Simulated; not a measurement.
# Ti2As2Te2, HSE06: a self-consistent calculation at fixed positions

Program: an electronic-structure code (development build), plane waves with its own PAW datasets. The cell matches entry 4313611 of the Crystallography Open Database, at 1.026 times its volume per atom.

## Input

Lengths are in Å, energies in eV and positions fractional. Keys for the starting density, mixing and convergence are left out.

```yaml
crystal:
  lattice:
    - [0.0, 5.294473, 0.0]
    - [3.603885, 0.0, 0.0]
    - [1.801942, 2.647237, -6.452295]
  atoms:
    - { symbol: Ti, position: [0.11847, 0.61847, 0.76306], spin: 1.0 }
    - { symbol: Ti, position: [0.88153, 0.38153, 0.23694], spin: 1.0 }
    - { symbol: As, position: [0.25672, 0.0, 0.0], spin: 0.0 }
    - { symbol: As, position: [0.74328, 0.0, 0.0], spin: 0.0 }
    - { symbol: Te, position: [0.29073, 0.29073, 0.41854], spin: 0.0 }
    - { symbol: Te, position: [0.70927, 0.70927, 0.58146], spin: 0.0 }
kpoints:
  mp_grid: { grid: [2, 3, 2], shift: [0, 0, 0] }
magnetization:
  spin_polarized: true
scf:
  occupations: { method: fermi_dirac }
hamiltonian:
  pseudopotentials: { kind: paw }
  xc: hse06
basis:
  ecutwfc: 420
```

## Result

The hybrid ran on the mesh above. Its free energy and density were then corrected to a 4×5×3 mesh, by adding the change that a PBE run showed between the two meshes.

- Free energy: -28685.7606 eV per cell, -4780.9601 eV per atom (its zero depends on the PAW datasets)
- Valence electrons: 86
- k-points at the start of the run: 6
- Spin: collinear, with every site's spin moment under 0.01 μB

Electrons near each atom are the smooth valence density's integral over a sphere (radii in Å: Ti 1.40, As 1.40, Te 1.40). The spheres may overlap, only waves up to 11 Å⁻¹ are summed, and the values aren't ionic charges.

| Atom | Electrons |
|---|---|
| Ti 1 | 10.80 |
| Ti 2 | 10.80 |
| As 3 | 14.13 |
| As 4 | 14.13 |
| Te 5 | 14.17 |
| Te 6 | 14.17 |

Long-wave Fourier components of the smooth valence density, as its integral over the cell times exp(-iG·r), in electrons:

| h k l | d, Å | Re | Im |
|---|---|---|---|
| 0 0 1 | 6.452 | 4.45 | 0.00 |
| 1 0 0 | 4.898 | 6.68 | 0.00 |
| 1 0 1 | 4.898 | 6.68 | 0.00 |
| 0 1 0 | 3.471 | 4.73 | 0.00 |
| 0 1 1 | 3.471 | 4.73 | 0.00 |
| 1 0 -1 | 3.338 | 3.74 | 0.00 |
| 1 0 2 | 3.338 | 3.74 | 0.00 |
| 0 0 2 | 3.226 | 16.3 | 0.00 |
| 1 1 1 | 2.979 | 3.51 | 0.00 |
| 1 -1 0 | 2.979 | 3.51 | 0.00 |
| 0 1 2 | 2.763 | 39.2 | 0.00 |
| 0 1 -1 | 2.763 | 39.2 | 0.00 |
| 1 1 2 | 2.705 | -16.7 | 0.00 |
| 1 -1 -1 | 2.705 | -16.7 | 0.00 |

This state isn't known to be the ground state.
